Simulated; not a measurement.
# In4Bi2, r2SCAN: a self-consistent calculation at fixed positions

Program: an electronic-structure code (development build), plane waves with its own PAW datasets. The cell is strained, with displaced atoms. It was generated, and needn't be a real material.

## Input

Lengths are in Å, energies in eV and positions fractional. Keys for the starting density, mixing and convergence are left out.

```yaml
crystal:
  lattice:
    - [5.60009, 0.048185, -0.017539]
    - [-2.758316, 4.679247, 0.022803]
    - [-0.020947, 0.019354, 6.712989]
  atoms:
    - { symbol: In, position: [0.005601, 0.003934, 0.975662] }
    - { symbol: In, position: [0.962805, 0.953926, 0.541378] }
    - { symbol: In, position: [0.407624, 0.648769, 0.821052] }
    - { symbol: In, position: [0.649196, 0.306041, 0.251732] }
    - { symbol: Bi, position: [0.364938, 0.757747, 0.256383] }
    - { symbol: Bi, position: [0.68373, 0.348998, 0.755882] }
kpoints:
  mp_grid: { grid: [4, 4, 3], shift: [0.0, 0.0, 0.5] }
magnetization:
  spin_polarized: false
scf:
  occupations: { method: fermi_dirac }
  lower_state_search: "off"
hamiltonian:
  pseudopotentials: { kind: paw }
  xc: r2scan
basis:
  ecutwfc: 500
```

## Result

- Free energy: -47268.0392 eV per cell, -7878.0065 eV per atom (its zero depends on the PAW datasets)
- Energy extrapolated to zero smearing: -47268.0053 eV per cell
- Valence electrons: 82
- k-points at the start of the run: 26
- Spin: not polarised

Electrons near each atom are the smooth valence density's integral over a sphere (radii in Å: In 1.40, Bi 1.40). The spheres may overlap, only waves up to 11 Å⁻¹ are summed, and the values aren't ionic charges.

| Atom | Electrons |
|---|---|
| In 1 | 11.38 |
| In 2 | 11.36 |
| In 3 | 11.46 |
| In 4 | 11.44 |
| Bi 5 | 12.91 |
| Bi 6 | 12.87 |

Long-wave Fourier components of the smooth valence density, as its integral over the cell times exp(-iG·r), in electrons:

| h k l | d, Å | Re | Im |
|---|---|---|---|
| 0 0 1 | 6.713 | 5.01 | 3.57 |
| 1 0 0 | 4.849 | -6.61 | 6.49 |
| 1 -1 0 | 4.775 | 0.61 | -1.67 |
| 0 1 0 | 4.703 | 4.24 | 3.40 |
| 1 0 -1 | 3.935 | 2.57 | -8.75 |
| 1 0 1 | 3.926 | -7.98 | 0.80 |
| 1 -1 -1 | 3.906 | 1.48 | -8.14 |
| 1 -1 1 | 3.876 | -0.29 | 15.8 |
| 0 1 1 | 3.862 | 0.29 | -4.55 |
| 0 1 -1 | 3.841 | -4.17 | 4.20 |
| 0 0 2 | 3.356 | -16.0 | 6.36 |
| 2 -1 0 | 2.800 | 39.1 | -4.42 |
| 1 0 -2 | 2.763 | 24.3 | 3.26 |
| 1 -1 -2 | 2.757 | 30.8 | 4.57 |

This state isn't known to be the ground state.
